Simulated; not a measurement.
# Ni2Sb2S2, a composed functional +U: a self-consistent calculation at fixed positions

Program: an electronic-structure code (development build), plane waves with its own PAW datasets. The cell is a known structure type with other elements put in, then strained and with its atoms displaced. It was generated, and needn't be a real material.

## Input

Lengths are in Å, energies in eV and positions fractional. Keys for the starting density, mixing and convergence are left out.

```yaml
crystal:
  lattice:
    - [4.812696, -0.102026, 0.034009]
    - [-0.122523, 5.673225, -0.126089]
    - [0.02518, -0.077739, 3.530693]
  atoms:
    - { symbol: Ni, position: [0.28321, 0.006434, 0.001262] }
    - { symbol: Ni, position: [0.733295, 0.500696, 0.485202] }
    - { symbol: Sb, position: [0.033959, 0.374718, 0.996673] }
    - { symbol: Sb, position: [0.961501, 0.88116, 0.501044] }
    - { symbol: S, position: [0.460974, 0.623155, 0.977522] }
    - { symbol: S, position: [0.555358, 0.137984, 0.503382] }
kpoints:
  mp_grid: { grid: [4, 3, 5], shift: [0.0, 0.5, 0.5] }
magnetization:
  spin_polarized: false
scf:
  occupations: { method: fermi_dirac }
  lower_state_search: "off"
hamiltonian:
  pseudopotentials: { kind: paw }
  xc: { exchange: slater, correlation: pbe }
  hubbard:
    projectors: all-electron-ortho-atomic
    sites: [{ species: Ni, l: d, u_eff: 5.51 }]
basis:
  ecutwfc: 420
```

## Result

- Free energy: -25745.8809 eV per cell, -4290.9802 eV per atom (its zero depends on the PAW datasets)
- Energy extrapolated to zero smearing: -25745.8443 eV per cell
- Valence electrons: 78
- k-points at the start of the run: 31
- Spin: not polarised

Electrons near each atom are the smooth valence density's integral over a sphere (radii in Å: Ni 1.38, Sb 1.40, S 1.32). The spheres may overlap, only waves up to 11 Å⁻¹ are summed, and the values aren't ionic charges.

| Atom | Electrons |
|---|---|
| Ni 1 | 18.28 |
| Ni 2 | 18.49 |
| Sb 3 | 13.30 |
| Sb 4 | 13.30 |
| S 5 | 5.38 |
| S 6 | 5.45 |

Eigenvalues of the Hubbard occupation matrices (for one spin):

- Ni 1 3d: 0.80 0.83 0.95 0.95 0.96
- Ni 2 3d: 0.79 0.85 0.95 0.95 0.96

Long-wave Fourier components of the smooth valence density, as its integral over the cell times exp(-iG·r), in electrons:

| h k l | d, Å | Re | Im |
|---|---|---|---|
| 0 1 0 | 5.665 | 0.02 | -1.25 |
| 1 0 0 | 4.809 | 9.79 | 1.00 |
| 1 -1 0 | 3.745 | 1.41 | -24.7 |
| 1 1 0 | 3.592 | -3.37 | -24.6 |
| 0 0 1 | 3.528 | 0.03 | -0.70 |
| 0 1 -1 | 3.055 | 11.2 | -10.1 |
| 0 1 1 | 2.938 | 11.1 | -8.27 |
| 1 0 1 | 2.862 | -0.14 | -31.5 |
| 0 2 0 | 2.833 | 26.9 | 11.0 |
| 1 0 -1 | 2.827 | -2.59 | -31.3 |
| 1 -1 1 | 2.619 | -13.4 | 12.9 |
| 1 1 -1 | 2.540 | -11.5 | -12.7 |
| 1 -1 -1 | 2.520 | -10.0 | 12.4 |
| 1 1 1 | 2.494 | -13.6 | -12.4 |

This state isn't known to be the ground state.
